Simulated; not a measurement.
# NiTl2Cl6, PBEsol: a self-consistent calculation at fixed positions

Program: an electronic-structure code (development build), plane waves with its own PAW datasets. The cell is a known structure type with other elements put in, then strained and with its atoms displaced. It was generated, and needn't be a real material.

## Input

Lengths are in Å, energies in eV and positions fractional. Keys for the starting density, mixing and convergence are left out.

```yaml
crystal:
  lattice:
    - [0.138654, 4.913132, 4.890152]
    - [4.837862, 0.059074, 4.969732]
    - [4.881463, 5.036313, 0.015473]
  atoms:
    - { symbol: Ni, position: [0.977628, 0.996791, 0.024763] }
    - { symbol: Tl, position: [0.251896, 0.236877, 0.26205] }
    - { symbol: Tl, position: [0.747073, 0.746096, 0.752042] }
    - { symbol: Cl, position: [0.745409, 0.249452, 0.223542] }
    - { symbol: Cl, position: [0.235969, 0.766314, 0.235936] }
    - { symbol: Cl, position: [0.223329, 0.767407, 0.767605] }
    - { symbol: Cl, position: [0.770702, 0.231647, 0.750888] }
    - { symbol: Cl, position: [0.228573, 0.240287, 0.777019] }
    - { symbol: Cl, position: [0.776725, 0.78054, 0.223136] }
kpoints:
  mp_grid: { grid: [3, 3, 3], shift: [0.5, 0.5, 0.0] }
magnetization:
  spin_polarized: false
scf:
  occupations: { method: cold, width: 0.0277 }
  lower_state_search: "off"
hamiltonian:
  pseudopotentials: { kind: paw }
  xc: pbesol
basis:
  ecutwfc: 420
```

## Result

- Free energy: -34766.8121 eV per cell, -3862.9791 eV per atom (its zero depends on the PAW datasets)
- Energy extrapolated to zero smearing: -34766.8121 eV per cell
- Valence electrons: 86
- k-points at the start of the run: 14
- Spin: not polarised

Electrons near each atom are the smooth valence density's integral over a sphere (radii in Å: Ni 1.38, Tl 1.40, Cl 1.28). The spheres may overlap, only waves up to 11 Å⁻¹ are summed, and the values aren't ionic charges.

| Atom | Electrons |
|---|---|
| Ni 1 | 17.93 |
| Tl 2 | 11.09 |
| Tl 3 | 11.10 |
| Cl 4 | 6.17 |
| Cl 5 | 6.10 |
| Cl 6 | 6.10 |
| Cl 7 | 6.08 |
| Cl 8 | 6.09 |
| Cl 9 | 6.25 |

Long-wave Fourier components of the smooth valence density, as its integral over the cell times exp(-iG·r), in electrons:

| h k l | d, Å | Re | Im |
|---|---|---|---|
| 1 1 1 | 5.723 | 20.0 | 0.09 |
| 0 0 1 | 5.697 | 19.6 | -2.35 |
| 0 1 0 | 5.629 | 20.2 | 0.20 |
| 1 0 0 | 5.508 | 19.5 | 2.23 |
| 1 0 1 | 4.942 | 6.85 | 1.51 |
| 1 1 0 | 4.921 | 7.03 | 2.63 |
| 0 1 1 | 4.787 | 6.75 | -2.25 |
| 0 1 -1 | 3.511 | 21.9 | 4.24 |
| 1 1 2 | 3.505 | 21.9 | -4.74 |
| 1 2 1 | 3.466 | 22.0 | 2.71 |
| 2 1 1 | 3.464 | 21.7 | 4.48 |
| 1 0 -1 | 3.398 | 21.4 | 3.97 |
| 1 -1 0 | 3.376 | 21.6 | 0.33 |
| 1 0 2 | 3.008 | 15.6 | -2.30 |

This state isn't known to be the ground state.
